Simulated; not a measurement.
# Si2Ni4O8, r2SCAN: a self-consistent calculation at fixed positions

Program: an electronic-structure code (development build), plane waves with its own PAW datasets. The cell is a crystal's, with a point defect. It was generated, and needn't be a real material.

## Input

Lengths are in Å, energies in eV and positions fractional. Keys for the starting density, mixing and convergence are left out.

```yaml
crystal:
  lattice:
    - [0.040944, 4.015187, 4.010401]
    - [4.074341, -0.01711, 4.068455]
    - [4.043901, 4.042801, 0.013331]
  atoms:
    - { symbol: Si, position: [0.526097, 0.514132, 0.475146] }
    - { symbol: Ni, position: [0.980685, 0.506936, 0.486649] }
    - { symbol: Ni, position: [0.502835, 0.473846, 0.047903] }
    - { symbol: Ni, position: [0.514041, 0.972289, 0.533339] }
    - { symbol: Ni, position: [0.11879, 0.105785, 0.133341] }
    - { symbol: Si, position: [0.932892, 0.900261, 0.858445] }
    - { symbol: O, position: [0.282032, 0.218143, 0.247089] }
    - { symbol: O, position: [0.215983, 0.759923, 0.769624] }
    - { symbol: O, position: [0.240584, 0.215855, 0.766378] }
    - { symbol: O, position: [0.800447, 0.251539, 0.72628] }
    - { symbol: O, position: [0.775637, 0.246881, 0.236609] }
    - { symbol: O, position: [0.749975, 0.765024, 0.751286] }
    - { symbol: O, position: [0.232671, 0.752708, 0.250903] }
    - { symbol: O, position: [0.754855, 0.714998, 0.234983] }
kpoints:
  mp_grid: { grid: [4, 4, 4], shift: [0.0, 0.5, 0.0] }
magnetization:
  spin_polarized: false
scf:
  occupations: { method: fermi_dirac }
  lower_state_search: "off"
hamiltonian:
  pseudopotentials: { kind: paw }
  xc: r2scan
basis:
  ecutwfc: 500
```

## Result

- Free energy: -29198.1416 eV per cell, -2085.5815 eV per atom (its zero depends on the PAW datasets)
- Energy extrapolated to zero smearing: -29197.9624 eV per cell
- Valence electrons: 128
- k-points at the start of the run: 32
- Spin: not polarised

Electrons near each atom are the smooth valence density's integral over a sphere (radii in Å: Si 1.40, Ni 1.38, O 0.95). The spheres may overlap, only waves up to 11 Å⁻¹ are summed, and the values aren't ionic charges.

| Atom | Electrons |
|---|---|
| Si 1 | 3.91 |
| Ni 2 | 18.34 |
| Ni 3 | 18.04 |
| Ni 4 | 18.10 |
| Ni 5 | 20.30 |
| Si 6 | 7.11 |
| O 7 | 5.70 |
| O 8 | 6.13 |
| O 9 | 5.71 |
| O 10 | 5.91 |
| O 11 | 5.91 |
| O 12 | 5.72 |
| O 13 | 5.83 |
| O 14 | 5.88 |

Long-wave Fourier components of the smooth valence density, as the integral over the cell of the density times exp(-iG·r), in electrons:

| h k l | d, Å | Re | Im |
|---|---|---|---|
| 0 1 0 | 4.701 | -1.80 | -7.37 |
| 1 1 1 | 4.675 | 33.6 | -12.1 |
| 0 0 1 | 4.654 | -4.83 | -13.0 |
| 1 0 0 | 4.612 | -0.79 | -6.03 |
| 0 1 1 | 4.038 | -12.4 | -7.35 |
| 1 0 1 | 4.037 | -12.7 | -14.7 |
| 1 1 0 | 4.032 | -10.5 | -17.0 |
| 1 2 1 | 2.879 | -25.4 | -7.51 |
| 0 1 -1 | 2.869 | 3.71 | -11.5 |
| 1 1 2 | 2.859 | -26.9 | -3.51 |
| 1 -1 0 | 2.851 | 1.58 | -5.20 |
| 2 1 1 | 2.837 | -25.3 | 5.31 |
| 1 0 -1 | 2.828 | 1.37 | -5.00 |
| 1 2 0 | 2.451 | -21.4 | -16.5 |

This state isn't known to be the ground state. Spin polarisation was switched off, and a magnetic state may lie much lower.
